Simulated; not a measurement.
# Pt6Y2MgZn4P3, PBE: a self-consistent calculation at fixed positions

Program: an electronic-structure code (development build), plane waves with its own PAW datasets. The cell is a stack of two films. It was generated, and needn't be a real material.

## Input

Lengths are in Å, energies in eV and positions fractional. Keys for the starting density, mixing and convergence are left out.

```yaml
crystal:
  lattice:
    - [3.918329, -0.136388, -0.010402]
    - [-0.136388, 3.851593, 0.076445]
    - [-0.047812, 0.351386, 18.403498]
  atoms:
    - { symbol: Pt, position: [0.168697, 0.313736, 0.173488] }
    - { symbol: Pt, position: [0.200906, 0.31304, 0.418376] }
    - { symbol: Pt, position: [0.679716, 0.841441, 0.187229] }
    - { symbol: Pt, position: [0.733388, 0.735639, 0.423797] }
    - { symbol: Pt, position: [0.659972, 0.333333, 0.060511] }
    - { symbol: Pt, position: [0.68444, 0.284576, 0.306345] }
    - { symbol: "Y", position: [0.219786, 0.818493, 0.063106] }
    - { symbol: "Y", position: [0.178313, 0.772984, 0.302888] }
    - { symbol: Mg, position: [0.937674, 0.73103, 0.932669] }
    - { symbol: Zn, position: [0.880482, 0.342945, 0.752268] }
    - { symbol: Zn, position: [0.4469, 0.712636, 0.760883] }
    - { symbol: Zn, position: [0.002688, 0.222169, 0.603497] }
    - { symbol: Zn, position: [0.526224, 0.765583, 0.614476] }
    - { symbol: P, position: [0.43617, 0.308802, 0.823031] }
    - { symbol: P, position: [0.504471, 0.295988, 0.547099] }
    - { symbol: P, position: [0.948603, 0.765224, 0.681642] }
kpoints:
  mp_grid: { grid: [5, 5, 1], shift: [0.5, 0.0, 0.5] }
magnetization:
  spin_polarized: false
scf:
  occupations: { method: fermi_dirac }
  lower_state_search: "off"
hamiltonian:
  pseudopotentials: { kind: paw }
  xc: pbe
basis:
  ecutwfc: 420
```

## Result

- Free energy: -100301.9998 eV per cell, -6268.8750 eV per atom (its zero depends on the PAW datasets)
- Energy extrapolated to zero smearing: -100301.8972 eV per cell
- Valence electrons: 203
- k-points at the start of the run: 13
- Spin: not polarised

Electrons near each atom are the smooth valence density's integral over a sphere (radii in Å: Pt 1.40, Y 1.40, Mg 1.40, Zn 1.40, P 1.39). The spheres may overlap, only waves up to 11 Å⁻¹ are summed, and the values aren't ionic charges.

| Atom | Electrons |
|---|---|
| Pt 1 | 17.11 |
| Pt 2 | 17.09 |
| Pt 3 | 17.09 |
| Pt 4 | 17.00 |
| Pt 5 | 17.12 |
| Pt 6 | 17.12 |
| Y 7 | 9.31 |
| Y 8 | 9.29 |
| Mg 9 | 8.75 |
| Zn 10 | 12.04 |
| Zn 11 | 12.12 |
| Zn 12 | 11.88 |
| Zn 13 | 12.01 |
| P 14 | 5.15 |
| P 15 | 4.89 |
| P 16 | 5.46 |

Long-wave Fourier components of the smooth valence density, as its integral over the cell times exp(-iG·r), in electrons:

| h k l | d, Å | Re | Im |
|---|---|---|---|
| 0 0 1 | 18.393 | -12.4 | -33.6 |
| 0 0 2 | 9.196 | -18.4 | -14.9 |
| 0 0 3 | 6.131 | 5.68 | -26.3 |
| 0 0 4 | 4.598 | -11.5 | 4.39 |
| 1 0 0 | 3.911 | -2.16 | 19.1 |
| 0 1 0 | 3.842 | -17.2 | -4.86 |
| 1 0 -1 | 3.828 | -2.47 | -0.91 |
| 1 0 1 | 3.823 | 2.21 | 3.42 |
| 0 1 1 | 3.791 | -12.2 | -0.14 |
| 0 1 -1 | 3.732 | 12.1 | 5.90 |
| 0 0 5 | 3.679 | 31.7 | 2.90 |
| 1 0 -2 | 3.603 | 5.84 | -7.99 |
| 0 1 2 | 3.595 | -5.02 | -7.47 |
| 1 0 2 | 3.595 | 3.50 | 2.58 |

This state isn't known to be the ground state.
